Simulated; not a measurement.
# P2Pd2Sr, a composed functional: a self-consistent calculation at fixed positions

Program: an electronic-structure code (development build), plane waves with its own PAW datasets. The cell is strained, with displaced atoms. It was generated, and needn't be a real material.

## Input

Lengths are in Å, energies in eV and positions fractional. Keys for the starting density, mixing and convergence are left out.

```yaml
crystal:
  lattice:
    - [-0.011741, 4.364658, 0.003841]
    - [4.309128, -0.011741, 0.005455]
    - [2.142443, 2.172057, -4.956693]
  atoms:
    - { symbol: P, position: [0.397137, 0.432049, 0.221559] }
    - { symbol: P, position: [0.648639, 0.582713, 0.743486] }
    - { symbol: Pd, position: [0.750461, 0.205647, 0.494957] }
    - { symbol: Pd, position: [0.274696, 0.79006, 0.481137] }
    - { symbol: Sr, position: [0.057295, 0.938966, 0.020699] }
kpoints:
  mp_grid: { grid: [3, 3, 2], shift: [0, 0, 0] }
magnetization:
  spin_polarized: false
scf:
  occupations: { method: fermi_dirac }
hamiltonian:
  pseudopotentials: { kind: paw }
  xc: { exchange: pbesol, correlation: pbesol, exx: { coeff: 0.096 } }
basis:
  ecutwfc: 420
```

## Result

The hybrid ran on the mesh above. Its free energy and density were then corrected to a 5×5×4 mesh, by adding the change that a PBEsol run showed between the two meshes.

- Free energy: -18815.7559 eV per cell, -3763.1512 eV per atom (its zero depends on the PAW datasets)
- Valence electrons: 56
- k-points at the start of the run: 10
- Spin: not polarised

Electrons near each atom are the smooth valence density's integral over a sphere (radii in Å: P 1.39, Pd 1.40, Sr 1.40). The spheres may overlap, only waves up to 11 Å⁻¹ are summed, and the values aren't ionic charges.

| Atom | Electrons |
|---|---|
| P 1 | 4.60 |
| P 2 | 4.57 |
| Pd 3 | 17.40 |
| Pd 4 | 17.41 |
| Sr 5 | 8.12 |

Long-wave Fourier components of the smooth valence density, as its integral over the cell times exp(-iG·r), in electrons:

| h k l | d, Å | Re | Im |
|---|---|---|---|
| 0 0 1 | 4.961 | -22.7 | -3.18 |
| 1 0 0 | 3.998 | -0.25 | -1.47 |
| 1 0 1 | 3.993 | 2.11 | -2.77 |
| 0 1 0 | 3.956 | 8.06 | 2.62 |
| 0 1 1 | 3.949 | -3.01 | 0.84 |
| 1 -1 0 | 3.075 | -16.4 | -1.39 |
| 1 1 1 | 3.058 | -14.5 | -1.02 |
| 1 0 -1 | 2.638 | 7.81 | -1.67 |
| 1 0 2 | 2.634 | 4.80 | -2.10 |
| 0 1 -1 | 2.627 | -2.05 | 2.13 |
| 0 1 2 | 2.620 | 9.37 | 1.42 |
| 1 -1 1 | 2.614 | 23.5 | -3.25 |
| 1 -1 -1 | 2.613 | 22.7 | -5.48 |
| 1 1 0 | 2.607 | 23.9 | -1.30 |

This state isn't known to be the ground state.
